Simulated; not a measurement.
# K2LiAlF6, r2SCAN: a self-consistent calculation at fixed positions

Program: an electronic-structure code (development build), plane waves with its own PAW datasets. The cell is strained, with displaced atoms. It was generated, and needn't be a real material.

## Input

Lengths are in Å, energies in eV and positions fractional. Keys for the starting density, mixing and convergence are left out.

```yaml
crystal:
  lattice:
    - [-0.099874, 3.746646, 3.944687]
    - [3.940506, -0.162152, 4.006965]
    - [3.765643, 3.634061, 0.012711]
  atoms:
    - { symbol: K, position: [0.232419, 0.263073, 0.264735] }
    - { symbol: K, position: [0.718263, 0.74883, 0.753201] }
    - { symbol: Li, position: [0.496014, 0.507514, 0.479914] }
    - { symbol: Al, position: [0.008626, 0.9819, 0.018708] }
    - { symbol: F, position: [0.776358, 0.241219, 0.230409] }
    - { symbol: F, position: [0.212975, 0.792661, 0.244895] }
    - { symbol: F, position: [0.222209, 0.778719, 0.777166] }
    - { symbol: F, position: [0.773236, 0.237004, 0.753367] }
    - { symbol: F, position: [0.222918, 0.22894, 0.784138] }
    - { symbol: F, position: [0.755834, 0.761465, 0.238569] }
kpoints:
  mp_grid: { grid: [4, 4, 4], shift: [0.0, 0.0, 0.0] }
magnetization:
  spin_polarized: false
scf:
  occupations: { method: fermi_dirac }
  lower_state_search: "off"
hamiltonian:
  pseudopotentials: { kind: paw }
  xc: r2scan
basis:
  ecutwfc: 500
```

## Result

- Free energy: -8705.8624 eV per cell, -870.5862 eV per atom (its zero depends on the PAW datasets)
- Energy extrapolated to zero smearing: -8705.8624 eV per cell
- Valence electrons: 66
- k-points at the start of the run: 36
- Spin: not polarised

Electrons near each atom are the smooth valence density's integral over a sphere (radii in Å: K 1.40, Li 1.40, Al 1.40, F 0.96). The spheres may overlap, only waves up to 11 Å⁻¹ are summed, and the values aren't ionic charges.

| Atom | Electrons |
|---|---|
| K 1 | 7.89 |
| K 2 | 7.89 |
| Li 3 | 3.16 |
| Al 4 | 5.22 |
| F 5 | 6.80 |
| F 6 | 6.87 |
| F 7 | 6.83 |
| F 8 | 6.79 |
| F 9 | 6.81 |
| F 10 | 6.79 |

Long-wave Fourier components of the smooth valence density, as its integral over the cell times exp(-iG·r), in electrons:

| h k l | d, Å | Re | Im |
|---|---|---|---|
| 0 1 0 | 4.634 | 3.48 | -0.09 |
| 1 0 0 | 4.538 | 4.32 | 0.04 |
| 1 1 1 | 4.376 | 3.12 | -0.27 |
| 0 0 1 | 4.359 | 2.50 | -0.49 |
| 1 1 0 | 3.969 | 3.35 | -3.98 |
| 0 1 1 | 3.895 | 3.34 | 0.78 |
| 1 0 1 | 3.764 | 3.34 | -1.92 |
| 1 -1 0 | 2.809 | 1.90 | 0.19 |
| 1 2 1 | 2.806 | 1.02 | -0.20 |
| 1 0 -1 | 2.755 | 1.34 | 0.45 |
| 0 1 -1 | 2.747 | 1.31 | -0.49 |
| 2 1 1 | 2.715 | 0.71 | 0.34 |
| 1 1 2 | 2.615 | 0.65 | 1.38 |
| 1 2 0 | 2.414 | -1.22 | -0.42 |

This state isn't known to be the ground state.
